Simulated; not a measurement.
# TlCl, revPBE0: a self-consistent calculation at fixed positions

Program: an electronic-structure code (development build), plane waves with its own PAW datasets. The cell is a known structure type with other elements put in, at an estimated volume. It was generated, and needn't be a real material.

## Input

Lengths are in Å, energies in eV and positions fractional. Keys for the starting density, mixing and convergence are left out.

```yaml
crystal:
  lattice:
    - [3.822849, 0.0, 0.0]
    - [0.0, 3.822849, 0.0]
    - [0.0, 0.0, 3.822849]
  atoms:
    - { symbol: Tl, position: [0.0, 0.0, 0.0] }
    - { symbol: Cl, position: [0.5, 0.5, 0.5] }
kpoints:
  mp_grid: { grid: [3, 3, 3], shift: [0, 0, 0] }
magnetization:
  spin_polarized: false
scf:
  occupations: { method: fermi_dirac, width: 0.0482 }
hamiltonian:
  pseudopotentials: { kind: paw }
  xc: revpbe0
basis:
  ecutwfc: 420
```

## Result

The hybrid ran on the mesh above. Its free energy and density were then corrected to a 5×5×5 mesh, by adding the change that a revPBE run showed between the two meshes.

- Free energy: -12537.0206 eV per cell, -6268.5103 eV per atom (its zero depends on the PAW datasets)
- Valence electrons: 20
- k-points at the start of the run: 4
- Spin: not polarised

Electrons near each atom are the smooth valence density's integral over a sphere (radii in Å: Tl 1.40, Cl 1.28). The spheres may overlap, only waves up to 11 Å⁻¹ are summed, and the values aren't ionic charges.

| Atom | Electrons |
|---|---|
| Tl 1 | 11.12 |
| Cl 2 | 6.21 |

Long-wave Fourier components of the smooth valence density, as its integral over the cell times exp(-iG·r), in electrons:

| h k l | d, Å | Re | Im |
|---|---|---|---|
| 0 0 1 | 3.823 | 3.84 | 0.00 |
| 0 1 0 | 3.823 | 3.84 | 0.00 |
| 1 0 0 | 3.823 | 3.84 | 0.00 |
| 0 1 1 | 2.703 | 9.17 | 0.00 |
| 0 1 -1 | 2.703 | 9.17 | 0.00 |
| 1 0 1 | 2.703 | 9.17 | 0.00 |
| 1 0 -1 | 2.703 | 9.17 | 0.00 |
| 1 1 0 | 2.703 | 9.17 | 0.00 |
| 1 -1 0 | 2.703 | 9.17 | 0.00 |
| 1 1 1 | 2.207 | 2.81 | 0.00 |
| 1 1 -1 | 2.207 | 2.81 | 0.00 |
| 1 -1 1 | 2.207 | 2.81 | 0.00 |
| 1 -1 -1 | 2.207 | 2.81 | 0.00 |
| 0 0 2 | 1.911 | 4.66 | 0.00 |

This state isn't known to be the ground state.
